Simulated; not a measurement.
# Ca2O4H4, a composed functional: a self-consistent calculation at fixed positions

Program: an electronic-structure code (development build), plane waves with its own PAW datasets. The cell is a known structure type with other elements put in, at an estimated volume, with no exact symmetry. It was generated, and needn't be a real material.

## Input

Lengths are in Å, energies in eV and positions fractional. Keys for the starting density, mixing and convergence are left out.

```yaml
crystal:
  lattice:
    - [0.0454665, 6.50908078, -0.04734633]
    - [-3.71618815, -0.02625564, 0.00432158]
    - [-0.0059047, -0.03734664, 5.05482764]
  atoms:
    - { symbol: Ca, position: [0.99695, 0.998679, 0.004482] }
    - { symbol: Ca, position: [0.500164, 0.502589, 0.998093] }
    - { symbol: O, position: [0.332239, 0.005103, 0.747067] }
    - { symbol: O, position: [0.836386, 0.499844, 0.748658] }
    - { symbol: O, position: [0.167342, 0.497565, 0.257382] }
    - { symbol: O, position: [0.668706, 0.00427, 0.255236] }
    - { symbol: H, position: [0.335738, 0.998162, 0.55146] }
    - { symbol: H, position: [0.829779, 0.497402, 0.549863] }
    - { symbol: H, position: [0.167015, 0.499617, 0.449163] }
    - { symbol: H, position: [0.66569, 0.994749, 0.446866] }
kpoints:
  mp_grid: { grid: [3, 5, 4], shift: [0.0, 0.5, 0.0] }
magnetization:
  spin_polarized: false
scf:
  occupations: { method: fermi_dirac }
  lower_state_search: "off"
hamiltonian:
  pseudopotentials: { kind: paw }
  xc: { exchange: rpw86, correlation: lyp }
basis:
  ecutwfc: 420
```

## Result

- Free energy: -6043.0755 eV per cell, -604.3075 eV per atom (its zero depends on the PAW datasets)
- Energy extrapolated to zero smearing: -6043.0755 eV per cell
- Valence electrons: 48
- k-points at the start of the run: 31
- Spin: not polarised

Electrons near each atom are the smooth valence density's integral over a sphere (radii in Å: Ca 1.40, O 0.95, H 0.66). The spheres may overlap, only waves up to 11 Å⁻¹ are summed, and the values aren't ionic charges.

| Atom | Electrons |
|---|---|
| Ca 1 | 8.39 |
| Ca 2 | 8.38 |
| O 3 | 5.78 |
| O 4 | 5.77 |
| O 5 | 5.80 |
| O 6 | 5.80 |
| H 7 | 1.00 |
| H 8 | 0.96 |
| H 9 | 1.05 |
| H 10 | 1.05 |

Long-wave Fourier components of the smooth valence density, as its integral over the cell times exp(-iG·r), in electrons:

| h k l | d, Å | Re | Im |
|---|---|---|---|
| 1 0 0 | 6.508 | 0.15 | 0.12 |
| 0 0 1 | 5.054 | 12.0 | -0.13 |
| 1 0 -1 | 4.021 | -0.11 | 0.44 |
| 1 0 1 | 3.964 | 0.10 | 0.04 |
| 0 1 0 | 3.716 | 0.00 | -0.21 |
| 2 0 0 | 3.254 | 1.25 | 0.34 |
| 1 -1 0 | 3.247 | 1.39 | 0.15 |
| 1 1 0 | 3.208 | 1.20 | 0.22 |
| 0 1 1 | 2.997 | -0.02 | -0.08 |
| 0 1 -1 | 2.991 | 0.05 | 0.38 |
| 2 0 -1 | 2.755 | 27.0 | 0.25 |
| 1 -1 -1 | 2.743 | -3.91 | -0.03 |
| 1 -1 1 | 2.720 | 26.8 | -0.10 |
| 2 0 1 | 2.718 | -3.79 | 0.52 |

This state isn't known to be the ground state.
